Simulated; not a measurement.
# Hf2Tl2Ge2, PBE: a self-consistent calculation at fixed positions

Program: an electronic-structure code (development build), plane waves with its own PAW datasets. The cell is a known structure type with other elements put in, then strained and with its atoms displaced. It was generated, and needn't be a real material.

## Input

Lengths are in Å, energies in eV and positions fractional. Keys for the starting density, mixing and convergence are left out.

```yaml
crystal:
  lattice:
    - [3.696862, -0.006716, 0.004457]
    - [-0.006716, 3.69593, -0.001032]
    - [0.00979, -0.002267, 8.133816]
  atoms:
    - { symbol: Hf, position: [0.946115, 0.510954, 0.247743] }
    - { symbol: Hf, position: [0.494309, 0.013051, 0.768445] }
    - { symbol: Tl, position: [0.997989, 0.45529, 0.609922] }
    - { symbol: Tl, position: [0.444299, 0.030835, 0.426581] }
    - { symbol: Ge, position: [0.041313, 0.082171, 0.993133] }
    - { symbol: Ge, position: [0.466927, 0.511345, 0.006556] }
kpoints:
  mp_grid: { grid: [5, 5, 3], shift: [0.0, 0.0, 0.5] }
magnetization:
  spin_polarized: false
scf:
  occupations: { method: fermi_dirac, width: 0.1309 }
  lower_state_search: "off"
hamiltonian:
  pseudopotentials: { kind: paw }
  xc: pbe
basis:
  ecutwfc: 420
```

## Result

- Free energy: -62918.4400 eV per cell, -10486.4067 eV per atom (its zero depends on the PAW datasets)
- Energy extrapolated to zero smearing: -62918.3249 eV per cell
- Valence electrons: 106
- k-points at the start of the run: 38
- Spin: not polarised

Electrons near each atom are the smooth valence density's integral over a sphere (radii in Å: Hf 1.40, Tl 1.40, Ge 1.40). The spheres may overlap, only waves up to 11 Å⁻¹ are summed, and the values aren't ionic charges.

| Atom | Electrons |
|---|---|
| Hf 1 | 24.09 |
| Hf 2 | 24.32 |
| Tl 3 | 11.67 |
| Tl 4 | 11.66 |
| Ge 5 | 13.55 |
| Ge 6 | 13.53 |

Long-wave Fourier components of the smooth valence density, as its integral over the cell times exp(-iG·r), in electrons:

| h k l | d, Å | Re | Im |
|---|---|---|---|
| 0 0 1 | 8.134 | 9.89 | 2.14 |
| 0 0 2 | 4.067 | -10.9 | 2.50 |
| 1 0 0 | 3.697 | -0.79 | -2.01 |
| 0 1 0 | 3.696 | -1.17 | -8.82 |
| 1 0 1 | 3.369 | 4.15 | -29.6 |
| 0 1 -1 | 3.365 | -4.27 | -31.3 |
| 0 1 1 | 3.364 | 3.25 | 28.2 |
| 1 0 -1 | 3.362 | -7.13 | 24.6 |
| 1 0 2 | 2.739 | 0.19 | -23.7 |
| 0 1 -2 | 2.736 | 1.78 | -21.0 |
| 0 1 2 | 2.734 | 1.81 | 11.7 |
| 1 0 -2 | 2.732 | -4.11 | 3.10 |
| 0 0 3 | 2.711 | 13.4 | 0.39 |
| 1 -1 0 | 2.619 | -23.5 | -4.84 |

This state isn't known to be the ground state.
